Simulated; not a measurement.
# LaRh9Mg2, PBE: a self-consistent calculation at fixed positions

Program: an electronic-structure code (development build), plane waves with its own PAW datasets. The cell is a known structure type with other elements put in, at an estimated volume. It was generated, and needn't be a real material.

## Input

Lengths are in Å, energies in eV and positions fractional. Keys for the starting density, mixing and convergence are left out.

```yaml
crystal:
  lattice:
    - [5.121089, 0.0, 0.0]
    - [-2.560544, 4.434997, 0.0]
    - [0.0, -2.956661, 8.276703]
  atoms:
    - { symbol: La, position: [0.0, 0.0, 0.0] }
    - { symbol: Rh, position: [0.5, 0.0001, 0.5001] }
    - { symbol: Rh, position: [0.66645, 0.3328, 0.99925] }
    - { symbol: Rh, position: [0.33355, 0.6672, 0.00075] }
    - { symbol: Rh, position: [0.58665, 0.6694, 0.25605] }
    - { symbol: Rh, position: [0.58665, 0.1733, 0.25605] }
    - { symbol: Rh, position: [0.08275, 0.6694, 0.25605] }
    - { symbol: Rh, position: [0.41335, 0.3306, 0.74395] }
    - { symbol: Rh, position: [0.91725, 0.3306, 0.74395] }
    - { symbol: Rh, position: [0.41335, 0.8267, 0.74395] }
    - { symbol: Mg, position: [0.1447, 0.2894, 0.4341] }
    - { symbol: Mg, position: [0.8553, 0.7106, 0.5659] }
kpoints:
  mp_grid: { grid: [4, 4, 2], shift: [0.0, 0.0, 0.5] }
magnetization:
  spin_polarized: false
scf:
  occupations: { method: fermi_dirac }
  lower_state_search: "off"
hamiltonian:
  pseudopotentials: { kind: paw }
  xc: pbe
basis:
  ecutwfc: 420
```

## Result

- Free energy: -67726.3186 eV per cell, -5643.8599 eV per atom (its zero depends on the PAW datasets)
- Energy extrapolated to zero smearing: -67726.1137 eV per cell
- Valence electrons: 184
- k-points at the start of the run: 16
- Spin: not polarised

Electrons near each atom are the smooth valence density's integral over a sphere (radii in Å: La 1.40, Rh 1.40, Mg 1.40). The spheres may overlap, only waves up to 11 Å⁻¹ are summed, and the values aren't ionic charges.

| Atom | Electrons |
|---|---|
| La 1 | 8.37 |
| Rh 2 | 16.60 |
| Rh 3 | 16.56 |
| Rh 4 | 16.56 |
| Rh 5 | 16.57 |
| Rh 6 | 16.58 |
| Rh 7 | 16.58 |
| Rh 8 | 16.57 |
| Rh 9 | 16.58 |
| Rh 10 | 16.58 |
| Mg 11 | 9.02 |
| Mg 12 | 9.02 |

Long-wave Fourier components of the smooth valence density, as its integral over the cell times exp(-iG·r), in electrons:

| h k l | d, Å | Re | Im |
|---|---|---|---|
| 0 0 1 | 8.277 | 4.55 | 0.01 |
| 0 1 -1 | 4.366 | -33.1 | 0.00 |
| 1 0 0 | 4.366 | -33.1 | 0.00 |
| 1 -1 0 | 4.366 | -33.1 | -0.01 |
| 1 0 -1 | 4.176 | -11.0 | 0.01 |
| 0 1 0 | 4.176 | -11.0 | -0.01 |
| 1 -1 1 | 4.176 | -11.0 | 0.00 |
| 0 0 2 | 4.138 | -22.0 | -0.02 |
| 0 1 -2 | 3.609 | 5.61 | 0.01 |
| 1 0 1 | 3.609 | 5.60 | -0.01 |
| 1 -1 -1 | 3.609 | 5.59 | 0.02 |
| 1 0 -2 | 3.308 | -0.37 | -0.01 |
| 0 1 1 | 3.308 | -0.37 | 0.01 |
| 1 -1 2 | 3.308 | -0.38 | 0.01 |

This state isn't known to be the ground state.
